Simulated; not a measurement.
# Si2O10Na2Sb2, a composed functional: a self-consistent calculation at fixed positions

Program: an electronic-structure code (development build), plane waves with its own PAW datasets. The cell is a known structure type with other elements put in, at an estimated volume. It was generated, and needn't be a real material.

## Input

Lengths are in Å, energies in eV and positions fractional. Keys for the starting density, mixing and convergence are left out.

```yaml
crystal:
  lattice:
    - [3.337318, 4.412341, 0.0]
    - [3.337318, -4.412341, 0.0]
    - [2.988504, 0.0, -6.515449]
  atoms:
    - { symbol: Si, position: [0.3138, 0.6862, 0.75] }
    - { symbol: Si, position: [0.6862, 0.3138, 0.25] }
    - { symbol: O, position: [0.6297, 0.7581, 0.5891] }
    - { symbol: O, position: [0.2419, 0.3703, 0.9109] }
    - { symbol: O, position: [0.3703, 0.2419, 0.4109] }
    - { symbol: O, position: [0.7581, 0.6297, 0.0891] }
    - { symbol: Na, position: [0.3337, 0.6663, 0.25] }
    - { symbol: Na, position: [0.6663, 0.3337, 0.75] }
    - { symbol: Sb, position: [0.0, 0.0, 0.0] }
    - { symbol: Sb, position: [0.0, 0.0, 0.5] }
    - { symbol: O, position: [0.3107, 0.9075, 0.8845] }
    - { symbol: O, position: [0.0925, 0.6893, 0.6155] }
    - { symbol: O, position: [0.6893, 0.0925, 0.1155] }
    - { symbol: O, position: [0.9075, 0.3107, 0.3845] }
    - { symbol: O, position: [0.0772, 0.9228, 0.25] }
    - { symbol: O, position: [0.9228, 0.0772, 0.75] }
kpoints:
  mp_grid: { grid: [4, 4, 3], shift: [0.0, 0.0, 0.0] }
magnetization:
  spin_polarized: false
scf:
  occupations: { method: tetrahedron }
  lower_state_search: "off"
hamiltonian:
  pseudopotentials: { kind: paw }
  xc:
    exchange: { pbe: { weight: 1.0, kappa: 0.882, mu: 0.1507 } }
    correlation: pbesol
basis:
  ecutwfc: 420
```

## Result

- Free energy: -22721.4122 eV per cell, -1420.0883 eV per atom (its zero depends on the PAW datasets)
- Valence electrons: 116
- k-points at the start of the run: 17
- Spin: not polarised

Electrons near each atom are the smooth valence density's integral over a sphere (radii in Å: Si 1.40, O 0.95, Na 1.40, Sb 1.40). The spheres may overlap, only waves up to 11 Å⁻¹ are summed, and the values aren't ionic charges.

| Atom | Electrons |
|---|---|
| Si 1 | 5.68 |
| Si 2 | 5.68 |
| O 3 | 5.83 |
| O 4 | 5.83 |
| O 5 | 5.83 |
| O 6 | 5.83 |
| Na 7 | 8.40 |
| Na 8 | 8.40 |
| Sb 9 | 14.22 |
| Sb 10 | 14.22 |
| O 11 | 5.80 |
| O 12 | 5.80 |
| O 13 | 5.80 |
| O 14 | 5.80 |
| O 15 | 5.84 |
| O 16 | 5.84 |

Long-wave Fourier components of the smooth valence density, as the integral over the cell of the density times exp(-iG·r), in electrons:

| h k l | d, Å | Re | Im |
|---|---|---|---|
| 0 1 0 | 4.999 | 21.6 | 0.00 |
| 1 0 0 | 4.999 | 21.6 | 0.00 |
| 0 1 1 | 4.852 | 5.37 | 0.00 |
| 1 0 1 | 4.852 | -5.37 | 0.00 |
| 1 -1 0 | 4.412 | 15.2 | 0.00 |
| 1 -1 1 | 3.653 | 2.07 | 0.00 |
| 1 -1 -1 | 3.653 | -2.07 | 0.00 |
| 0 1 -1 | 3.437 | -0.81 | 0.00 |
| 1 0 -1 | 3.437 | 0.81 | 0.00 |
| 0 1 2 | 3.296 | 34.1 | 0.00 |
| 1 0 2 | 3.296 | 34.1 | 0.00 |
| 0 0 2 | 3.258 | 3.35 | 0.00 |
| 1 1 0 | 3.033 | 31.5 | 0.00 |
| 1 1 2 | 2.905 | -5.34 | 0.00 |

This state isn't known to be the ground state.
